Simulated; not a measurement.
# CuZr2, r2SCANh: a self-consistent calculation at fixed positions

Program: an electronic-structure code (development build), plane waves with its own PAW datasets. The cell is strained, with displaced atoms. It was generated, and needn't be a real material.

## Input

Lengths are in Å, energies in eV and positions fractional. Keys for the starting density, mixing and convergence are left out.

```yaml
crystal:
  lattice:
    - [-0.010919, 3.237892, 0.012656]
    - [3.13157, -0.010919, 0.007699]
    - [1.546958, 1.591512, -5.510571]
  atoms:
    - { symbol: Cu, position: [0.040902, 0.998085, 0.005324] }
    - { symbol: Zr, position: [0.366816, 0.302461, 0.311085] }
    - { symbol: Zr, position: [0.664574, 0.615521, 0.672298] }
kpoints:
  mp_grid: { grid: [4, 4, 2], shift: [0, 0, 0] }
magnetization:
  spin_polarized: false
scf:
  occupations: { method: fermi_dirac, width: 0.0489 }
hamiltonian:
  pseudopotentials: { kind: paw }
  xc: r2scanh
basis:
  ecutwfc: 500
```

## Result

The hybrid ran on the mesh above. Its free energy and density were then corrected to a 6×6×3 mesh, by adding the change that an r2SCAN run showed between the two meshes.

- Free energy: -15019.9707 eV per cell, -5006.6569 eV per atom (its zero depends on the PAW datasets)
- Valence electrons: 43
- k-points at the start of the run: 20
- Spin: not polarised

Electrons near each atom are the smooth valence density's integral over a sphere (radii in Å: Cu 1.40, Zr 1.40). The spheres may overlap, only waves up to 11 Å⁻¹ are summed, and the values aren't ionic charges.

| Atom | Electrons |
|---|---|
| Cu 1 | 18.68 |
| Zr 2 | 10.11 |
| Zr 3 | 10.07 |

Long-wave Fourier components of the smooth valence density, as the integral over the cell of the density times exp(-iG·r), in electrons:

| h k l | d, Å | Re | Im |
|---|---|---|---|
| 0 0 1 | 5.521 | 9.36 | -1.01 |
| 1 0 0 | 3.114 | 7.14 | -3.08 |
| 1 0 1 | 3.100 | 8.40 | -3.99 |
| 0 1 0 | 3.017 | 8.35 | -1.51 |
| 0 1 1 | 3.009 | 8.82 | -2.19 |
| 0 0 2 | 2.760 | 7.34 | -1.64 |
| 1 0 -1 | 2.441 | 21.3 | -4.20 |
| 1 0 2 | 2.421 | 21.0 | -4.10 |
| 0 1 -1 | 2.391 | 21.2 | 2.31 |
| 0 1 2 | 2.379 | 20.7 | 2.27 |
| 1 -1 0 | 2.259 | 19.3 | -6.03 |
| 1 1 1 | 2.243 | 19.4 | -1.79 |
| 1 -1 -1 | 2.092 | 9.10 | -1.73 |
| 1 -1 1 | 2.089 | 8.23 | -2.56 |

This state isn't known to be the ground state.
